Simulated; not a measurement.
# Li2Zn2, a composed functional: a self-consistent calculation at fixed positions

Program: an electronic-structure code (development build), plane waves with its own PAW datasets. The cell is strained, with displaced atoms. It was generated, and needn't be a real material.

## Input

Lengths are in Å, energies in eV and positions fractional. Keys for the starting density, mixing and convergence are left out.

```yaml
crystal:
  lattice:
    - [0.081047, 3.096956, 3.030152]
    - [3.144285, 0.10728, 3.003919]
    - [3.26108, 3.187518, -0.009515]
  atoms:
    - { symbol: Li, position: [0.0132, 0.910336, 0.97584] }
    - { symbol: Li, position: [0.190154, 0.262779, 0.291784] }
    - { symbol: Zn, position: [0.501833, 0.524262, 0.538988] }
    - { symbol: Zn, position: [0.758802, 0.761737, 0.748782] }
kpoints:
  mp_grid: { grid: [5, 5, 5], shift: [0.5, 0.0, 0.5] }
magnetization:
  spin_polarized: false
scf:
  occupations: { method: fermi_dirac }
  lower_state_search: "off"
hamiltonian:
  pseudopotentials: { kind: paw }
  xc: { exchange: r2scan, correlation: pbesol }
basis:
  ecutwfc: 500
```

## Result

- Free energy: -7072.4314 eV per cell, -1768.1079 eV per atom (its zero depends on the PAW datasets)
- Energy extrapolated to zero smearing: -7072.4154 eV per cell
- Valence electrons: 30
- k-points at the start of the run: 63
- Spin: not polarised

Electrons near each atom are the smooth valence density's integral over a sphere (radii in Å: Li 1.40, Zn 1.40). The spheres may overlap, only waves up to 11 Å⁻¹ are summed, and the values aren't ionic charges.

| Atom | Electrons |
|---|---|
| Li 1 | 2.89 |
| Li 2 | 2.82 |
| Zn 3 | 11.33 |
| Zn 4 | 11.31 |

Long-wave Fourier components of the smooth valence density, as its integral over the cell times exp(-iG·r), in electrons:

| h k l | d, Å | Re | Im |
|---|---|---|---|
| 0 0 1 | 3.647 | -7.63 | 9.93 |
| 1 1 1 | 3.632 | -8.13 | -2.22 |
| 1 0 0 | 3.512 | -5.88 | 7.24 |
| 0 1 0 | 3.472 | -6.80 | 9.59 |
| 0 1 1 | 3.157 | -1.04 | -0.88 |
| 1 0 1 | 3.084 | -0.26 | -1.85 |
| 1 1 0 | 3.022 | -0.16 | 0.01 |
| 1 1 2 | 2.279 | 15.2 | -4.35 |
| 1 0 -1 | 2.196 | 16.2 | 1.70 |
| 1 2 1 | 2.170 | 14.5 | -3.58 |
| 2 1 1 | 2.165 | 15.5 | -2.55 |
| 0 1 -1 | 2.152 | 16.4 | 0.96 |
| 1 -1 0 | 2.139 | 15.9 | 0.81 |
| 0 1 2 | 1.931 | -3.52 | -0.16 |

This state isn't known to be the ground state.
